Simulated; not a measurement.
# AuTiS2, revPBE: a self-consistent calculation at fixed positions

Program: an electronic-structure code (development build), plane waves with its own PAW datasets. The cell is a known structure type with other elements put in, then strained and with its atoms displaced. It was generated, and needn't be a real material.

## Input

Lengths are in Å, energies in eV and positions fractional. Keys for the starting density, mixing and convergence are left out.

```yaml
crystal:
  lattice:
    - [1.841905, 3.126988, 0.011298]
    - [-1.830576, 3.120447, -0.009061]
    - [0.032533, -2.080175, 6.810076]
  atoms:
    - { symbol: Au, position: [0.014878, 0.990516, 0.999064] }
    - { symbol: Ti, position: [0.517107, 0.468228, 0.483065] }
    - { symbol: S, position: [0.797494, 0.73036, 0.24733] }
    - { symbol: S, position: [0.314038, 0.231899, 0.771707] }
kpoints:
  mp_grid: { grid: [6, 6, 3], shift: [0.5, 0.5, 0.5] }
magnetization:
  spin_polarized: false
scf:
  occupations: { method: fermi_dirac }
  lower_state_search: "off"
hamiltonian:
  pseudopotentials: { kind: paw }
  xc: revpbe
basis:
  ecutwfc: 420
```

## Result

- Free energy: -17472.4881 eV per cell, -4368.1220 eV per atom (its zero depends on the PAW datasets)
- Energy extrapolated to zero smearing: -17472.4296 eV per cell
- Valence electrons: 43
- k-points at the start of the run: 54
- Spin: not polarised

Electrons near each atom are the smooth valence density's integral over a sphere (radii in Å: Au 1.40, Ti 1.40, S 1.32). The spheres may overlap, only waves up to 11 Å⁻¹ are summed, and the values aren't ionic charges.

| Atom | Electrons |
|---|---|
| Au 1 | 17.79 |
| Ti 2 | 10.48 |
| S 3 | 5.34 |
| S 4 | 5.28 |

Long-wave Fourier components of the smooth valence density, as its integral over the cell times exp(-iG·r), in electrons:

| h k l | d, Å | Re | Im |
|---|---|---|---|
| 0 0 1 | 6.811 | 7.40 | -1.05 |
| 0 0 2 | 3.405 | 14.4 | 2.61 |
| 1 0 0 | 3.138 | 4.46 | -0.24 |
| 0 1 0 | 3.119 | 4.82 | -0.74 |
| 1 1 -1 | 3.087 | 4.56 | -0.38 |
| 0 1 -1 | 3.027 | 13.8 | 0.36 |
| 1 0 -1 | 3.020 | 13.8 | -1.18 |
| 1 1 0 | 2.988 | 13.8 | 1.49 |
| 1 0 1 | 2.706 | 21.1 | -2.60 |
| 0 1 1 | 2.677 | 20.9 | 2.91 |
| 1 1 -2 | 2.664 | 21.0 | -1.72 |
| 0 1 -2 | 2.511 | 3.16 | 0.44 |
| 1 0 -2 | 2.493 | 3.56 | 0.97 |
| 1 1 1 | 2.482 | 3.29 | -1.38 |

This state isn't known to be the ground state.
